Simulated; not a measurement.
# As8Rh8, PBE: a self-consistent calculation at fixed positions

Program: an electronic-structure code (development build), plane waves with its own PAW datasets. The cell is a known structure type with other elements put in, then strained and with its atoms displaced. It was generated, and needn't be a real material.

## Input

Lengths are in Å, energies in eV and positions fractional. Keys for the starting density, mixing and convergence are left out.

```yaml
crystal:
  lattice:
    - [5.554895, -0.03578, 0.029418]
    - [-0.045885, 7.104897, 0.281398]
    - [0.039188, 0.292298, 7.146693]
  atoms:
    - { symbol: As, position: [0.139625, 0.067457, 0.114737] }
    - { symbol: As, position: [0.384629, 0.933194, 0.593579] }
    - { symbol: As, position: [0.635903, 0.441474, 0.893653] }
    - { symbol: As, position: [0.848196, 0.564155, 0.394194] }
    - { symbol: As, position: [0.865468, 0.919985, 0.893989] }
    - { symbol: As, position: [0.651204, 0.068807, 0.39316] }
    - { symbol: As, position: [0.338283, 0.575291, 0.09703] }
    - { symbol: As, position: [0.137717, 0.434359, 0.593599] }
    - { symbol: Rh, position: [0.550138, 0.628324, 0.636136] }
    - { symbol: Rh, position: [0.960169, 0.39361, 0.128045] }
    - { symbol: Rh, position: [0.045099, 0.863104, 0.363873] }
    - { symbol: Rh, position: [0.439616, 0.116751, 0.870911] }
    - { symbol: Rh, position: [0.463775, 0.380006, 0.364789] }
    - { symbol: Rh, position: [0.034969, 0.628814, 0.861611] }
    - { symbol: Rh, position: [0.95323, 0.107186, 0.635985] }
    - { symbol: Rh, position: [0.518346, 0.884223, 0.140733] }
kpoints:
  mp_grid: { grid: [3, 3, 3], shift: [0.0, 0.5, 0.5] }
magnetization:
  spin_polarized: false
scf:
  occupations: { method: fermi_dirac, width: 0.0111 }
  lower_state_search: "off"
hamiltonian:
  pseudopotentials: { kind: paw }
  xc: pbe
basis:
  ecutwfc: 420
```

## Result

- Free energy: -90070.3233 eV per cell, -5629.3952 eV per atom (its zero depends on the PAW datasets)
- Energy extrapolated to zero smearing: -90070.3212 eV per cell
- Valence electrons: 256
- k-points at the start of the run: 14
- Spin: not polarised

Electrons near each atom are the smooth valence density's integral over a sphere (radii in Å: As 1.40, Rh 1.40). The spheres may overlap, only waves up to 11 Å⁻¹ are summed, and the values aren't ionic charges.

| Atom | Electrons |
|---|---|
| As 1 | 14.47 |
| As 2 | 14.44 |
| As 3 | 14.42 |
| As 4 | 14.50 |
| As 5 | 14.46 |
| As 6 | 14.49 |
| As 7 | 14.44 |
| As 8 | 14.28 |
| Rh 9 | 16.48 |
| Rh 10 | 16.43 |
| Rh 11 | 16.42 |
| Rh 12 | 16.32 |
| Rh 13 | 16.36 |
| Rh 14 | 16.50 |
| Rh 15 | 16.39 |
| Rh 16 | 16.40 |

Long-wave Fourier components of the smooth valence density, as the integral over the cell of the density times exp(-iG·r), in electrons:

| h k l | d, Å | Re | Im |
|---|---|---|---|
| 0 0 1 | 7.129 | -0.74 | -1.74 |
| 0 1 0 | 7.087 | -0.25 | 6.22 |
| 1 0 0 | 5.554 | 0.41 | -0.78 |
| 0 1 1 | 5.241 | -2.70 | 0.77 |
| 0 1 -1 | 4.835 | 0.51 | 0.54 |
| 1 0 1 | 4.406 | -1.07 | -5.16 |
| 1 -1 0 | 4.401 | -2.39 | -4.11 |
| 1 0 -1 | 4.357 | 5.53 | -5.18 |
| 1 1 0 | 4.343 | -3.11 | -0.24 |
| 1 -1 -1 | 3.815 | -3.79 | -9.54 |
| 1 1 1 | 3.809 | -5.25 | -2.02 |
| 1 -1 1 | 3.678 | -6.14 | 2.38 |
| 1 1 -1 | 3.616 | -4.51 | 0.18 |
| 0 0 2 | 3.565 | 12.0 | 1.31 |

This state isn't known to be the ground state.
